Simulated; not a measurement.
# Pb2Tl4Hf2Se8, PBE: a self-consistent calculation at fixed positions

Program: an electronic-structure code (development build), plane waves with its own PAW datasets. The cell is a slab in vacuum. It was generated, and needn't be a real material.

## Input

Lengths are in Å, energies in eV and positions fractional. Keys for the starting density, mixing and convergence are left out.

```yaml
crystal:
  lattice:
    - [8.67208, 0.0, 0.0]
    - [-4.338705, -8.163022, 0.0]
    - [0.0, 0.0, 20.9862799]
  atoms:
    - { symbol: Pb, position: [0.597981, 0.965043, 0.3760381] }
    - { symbol: Pb, position: [0.269019, 0.817171, 0.53437079] }
    - { symbol: Tl, position: [0.111302, 0.441622, 0.3865139] }
    - { symbol: Tl, position: [0.609161, 0.492002, 0.36232656] }
    - { symbol: Tl, position: [0.76817, 0.333267, 0.53514539] }
    - { symbol: Tl, position: [0.245618, 0.254809, 0.55145993] }
    - { symbol: Hf, position: [0.085478, 0.987194, 0.36677373] }
    - { symbol: Hf, position: [0.811769, 0.842046, 0.5540862] }
    - { symbol: Se, position: [0.899538, 0.696096, 0.4688777] }
    - { symbol: Se, position: [0.107838, 0.965161, 0.61251411] }
    - { symbol: Se, position: [0.93254, 0.078317, 0.44650151] }
    - { symbol: Se, position: [0.671088, 0.568829, 0.63017593] }
    - { symbol: Se, position: [0.094507, 0.540658, 0.63767344] }
    - { symbol: Se, position: [0.361604, 0.084873, 0.45601056] }
    - { symbol: Se, position: [0.638258, 0.989905, 0.61574984] }
    - { symbol: Se, position: [0.455268, 0.623772, 0.46125485] }
kpoints:
  mp_grid: { grid: [3, 3, 1], shift: [0.0, 0.0, 0.0] }
magnetization:
  spin_polarized: false
scf:
  occupations: { method: fermi_dirac }
hamiltonian:
  pseudopotentials: { kind: paw }
  xc: pbe
basis:
  ecutwfc: 420
```

## Result

- Free energy: -144785.3641 eV per cell, -9049.0853 eV per atom (its zero depends on the PAW datasets)
- Energy extrapolated to zero smearing: -144785.1179 eV per cell
- Valence electrons: 260
- k-points at the start of the run: 5
- Spin: not polarised

Electrons near each atom are the smooth valence density's integral over a sphere (radii in Å: Pb 1.40, Tl 1.40, Hf 1.40, Se 1.40). The spheres may overlap, only waves up to 11 Å⁻¹ are summed, and the values aren't ionic charges.

| Atom | Electrons |
|---|---|
| Pb 1 | 11.81 |
| Pb 2 | 11.87 |
| Tl 3 | 11.14 |
| Tl 4 | 11.14 |
| Tl 5 | 11.12 |
| Tl 6 | 11.20 |
| Hf 7 | 23.68 |
| Hf 8 | 23.79 |
| Se 9 | 14.99 |
| Se 10 | 15.03 |
| Se 11 | 15.05 |
| Se 12 | 14.74 |
| Se 13 | 14.62 |
| Se 14 | 14.93 |
| Se 15 | 14.79 |
| Se 16 | 14.80 |

Long-wave Fourier components of the smooth valence density, as its integral over the cell times exp(-iG·r), in electrons:

| h k l | d, Å | Re | Im |
|---|---|---|---|
| 0 0 1 | 20.986 | -213 | -0.07 |
| 0 0 2 | 10.493 | 103 | -2.34 |
| 0 1 0 | 8.163 | 37.8 | 34.3 |
| 1 -1 0 | 7.660 | 43.4 | -13.2 |
| 1 0 0 | 7.658 | 28.5 | 11.0 |
| 0 1 1 | 7.608 | -45.9 | -41.2 |
| 0 1 -1 | 7.608 | -20.9 | -16.9 |
| 1 -1 1 | 7.195 | -37.1 | -1.28 |
| 1 -1 -1 | 7.195 | -36.0 | 22.1 |
| 1 0 1 | 7.194 | -34.3 | -9.01 |
| 1 0 -1 | 7.194 | -10.2 | -10.2 |
| 0 0 3 | 6.995 | 4.82 | 5.74 |
| 0 1 2 | 6.443 | 39.2 | 29.2 |
| 0 1 -2 | 6.443 | 3.10 | 4.16 |

This state isn't known to be the ground state.
